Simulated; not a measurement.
# Nb6Ru2C8, r2SCAN: a self-consistent calculation at fixed positions

Program: an electronic-structure code (development build), plane waves with its own PAW datasets. The cell is a known structure type with other elements put in, then strained and with its atoms displaced. It was generated, and needn't be a real material.

## Input

Lengths are in Å, energies in eV and positions fractional. Keys for the starting density, mixing and convergence are left out.

```yaml
crystal:
  lattice:
    - [0.001657, 4.388792, -0.001446]
    - [6.278058, -2.192029, 0.005555]
    - [1.674919, 0.002696, -6.262288]
  atoms:
    - { symbol: Nb, position: [0.498114, 0.996933, 0.010239] }
    - { symbol: Nb, position: [0.505426, 0.006322, 0.49121] }
    - { symbol: Nb, position: [0.199067, 0.392055, 0.917716] }
    - { symbol: Nb, position: [0.810639, 0.620738, 0.087358] }
    - { symbol: Nb, position: [0.217395, 0.393829, 0.412567] }
    - { symbol: Nb, position: [0.786995, 0.615342, 0.57801] }
    - { symbol: Ru, position: [0.99126, 0.999792, 0.744398] }
    - { symbol: Ru, position: [0.989617, 0.003276, 0.276315] }
    - { symbol: C, position: [0.799925, 0.257844, 0.680342] }
    - { symbol: C, position: [0.538364, 0.744201, 0.333308] }
    - { symbol: C, position: [0.225287, 0.750862, 0.314174] }
    - { symbol: C, position: [0.480406, 0.254788, 0.681765] }
    - { symbol: C, position: [0.521994, 0.737464, 0.812326] }
    - { symbol: C, position: [0.771445, 0.256881, 0.180975] }
    - { symbol: C, position: [0.481887, 0.277345, 0.174322] }
    - { symbol: C, position: [0.193859, 0.742209, 0.823839] }
kpoints:
  mp_grid: { grid: [4, 3, 3], shift: [0.0, 0.5, 0.5] }
magnetization:
  spin_polarized: false
scf:
  occupations: { method: fermi_dirac }
  lower_state_search: "off"
hamiltonian:
  pseudopotentials: { kind: paw }
  xc: r2scan
basis:
  ecutwfc: 500
```

## Result

- Free energy: -41177.4687 eV per cell, -2573.5918 eV per atom (its zero depends on the PAW datasets)
- Energy extrapolated to zero smearing: -41177.3399 eV per cell
- Valence electrons: 142
- k-points at the start of the run: 19
- Spin: not polarised

Electrons near each atom are the smooth valence density's integral over a sphere (radii in Å: Nb 1.40, Ru 1.40, C 1.06). The spheres may overlap, only waves up to 11 Å⁻¹ are summed, and the values aren't ionic charges.

| Atom | Electrons |
|---|---|
| Nb 1 | 11.59 |
| Nb 2 | 11.76 |
| Nb 3 | 11.59 |
| Nb 4 | 11.64 |
| Nb 5 | 11.63 |
| Nb 6 | 11.70 |
| Ru 7 | 15.75 |
| Ru 8 | 15.78 |
| C 9 | 4.34 |
| C 10 | 4.50 |
| C 11 | 4.37 |
| C 12 | 4.34 |
| C 13 | 4.27 |
| C 14 | 4.50 |
| C 15 | 4.52 |
| C 16 | 4.27 |

Long-wave Fourier components of the smooth valence density, as its integral over the cell times exp(-iG·r), in electrons:

| h k l | d, Å | Re | Im |
|---|---|---|---|
| 0 0 1 | 6.264 | -3.07 | -1.83 |
| 0 1 0 | 6.067 | 15.0 | 0.70 |
| 0 1 1 | 5.057 | -2.57 | -0.25 |
| 1 0 0 | 4.128 | 7.40 | 1.90 |
| 1 -1 0 | 4.126 | 12.2 | 1.55 |
| 0 1 -1 | 3.886 | -2.38 | 0.48 |
| 1 0 1 | 3.596 | -0.07 | 0.26 |
| 1 -1 -1 | 3.592 | -3.47 | -1.34 |
| 1 -1 1 | 3.316 | -3.91 | 0.16 |
| 1 0 -1 | 3.315 | -0.35 | -2.53 |
| 0 0 2 | 3.132 | -3.35 | 2.63 |
| 0 1 2 | 3.131 | -14.4 | 2.66 |
| 0 2 1 | 3.057 | -2.00 | 0.50 |
| 0 2 0 | 3.034 | 18.7 | -0.32 |

This state isn't known to be the ground state.
